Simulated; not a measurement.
# Pb2Ag2Br2O2, RPBE: a self-consistent calculation at fixed positions

Program: an electronic-structure code (development build), plane waves with its own PAW datasets. The cell is strained, with displaced atoms. It was generated, and needn't be a real material.

## Input

Lengths are in Å, energies in eV and positions fractional. Keys for the starting density, mixing and convergence are left out.

```yaml
crystal:
  lattice:
    - [3.924453, -0.00266, -0.028995]
    - [-0.00266, 3.849596, -0.039816]
    - [-0.080626, -0.110718, 10.740754]
  atoms:
    - { symbol: Pb, position: [0.256008, 0.253564, 0.880822] }
    - { symbol: Pb, position: [0.775418, 0.759261, 0.130616] }
    - { symbol: Ag, position: [0.231596, 0.215306, 0.34132] }
    - { symbol: Ag, position: [0.753568, 0.769788, 0.664065] }
    - { symbol: Br, position: [0.256807, 0.241085, 0.594878] }
    - { symbol: Br, position: [0.772474, 0.771685, 0.395213] }
    - { symbol: O, position: [0.750192, 0.208586, 0.006591] }
    - { symbol: O, position: [0.279008, 0.744429, 0.006828] }
kpoints:
  mp_grid: { grid: [5, 5, 2], shift: [0.0, 0.0, 0.0] }
magnetization:
  spin_polarized: false
scf:
  occupations: { method: fermi_dirac }
  lower_state_search: "off"
hamiltonian:
  pseudopotentials: { kind: paw }
  xc: rpbe
basis:
  ecutwfc: 420
```

## Result

- Free energy: -45755.3773 eV per cell, -5719.4222 eV per atom (its zero depends on the PAW datasets)
- Energy extrapolated to zero smearing: -45755.3713 eV per cell
- Valence electrons: 92
- k-points at the start of the run: 26
- Spin: not polarised

Electrons near each atom are the smooth valence density's integral over a sphere (radii in Å: Pb 1.40, Ag 1.40, Br 1.40, O 0.95). The spheres may overlap, only waves up to 11 Å⁻¹ are summed, and the values aren't ionic charges.

| Atom | Electrons |
|---|---|
| Pb 1 | 11.96 |
| Pb 2 | 12.02 |
| Ag 3 | 17.97 |
| Ag 4 | 17.88 |
| Br 5 | 6.16 |
| Br 6 | 6.22 |
| O 7 | 5.61 |
| O 8 | 5.60 |

Long-wave Fourier components of the smooth valence density, as its integral over the cell times exp(-iG·r), in electrons:

| h k l | d, Å | Re | Im |
|---|---|---|---|
| 0 0 1 | 10.738 | 0.53 | -1.17 |
| 0 0 2 | 5.369 | -0.03 | -0.27 |
| 1 0 0 | 3.924 | 2.69 | 0.04 |
| 0 1 0 | 3.849 | 7.24 | 0.37 |
| 1 0 -1 | 3.704 | 5.43 | 2.90 |
| 1 0 1 | 3.668 | -8.50 | -2.71 |
| 0 1 -1 | 3.647 | 4.74 | 1.95 |
| 0 1 1 | 3.600 | -8.50 | -1.64 |
| 0 0 3 | 3.579 | 27.9 | -1.13 |
| 1 0 -2 | 3.191 | -35.0 | -2.47 |
| 0 1 -2 | 3.159 | -33.7 | -2.96 |
| 1 0 2 | 3.146 | 31.4 | -2.03 |
| 0 1 2 | 3.098 | 31.8 | -1.46 |
| 1 -1 0 | 2.750 | 33.7 | 0.96 |

This state isn't known to be the ground state.
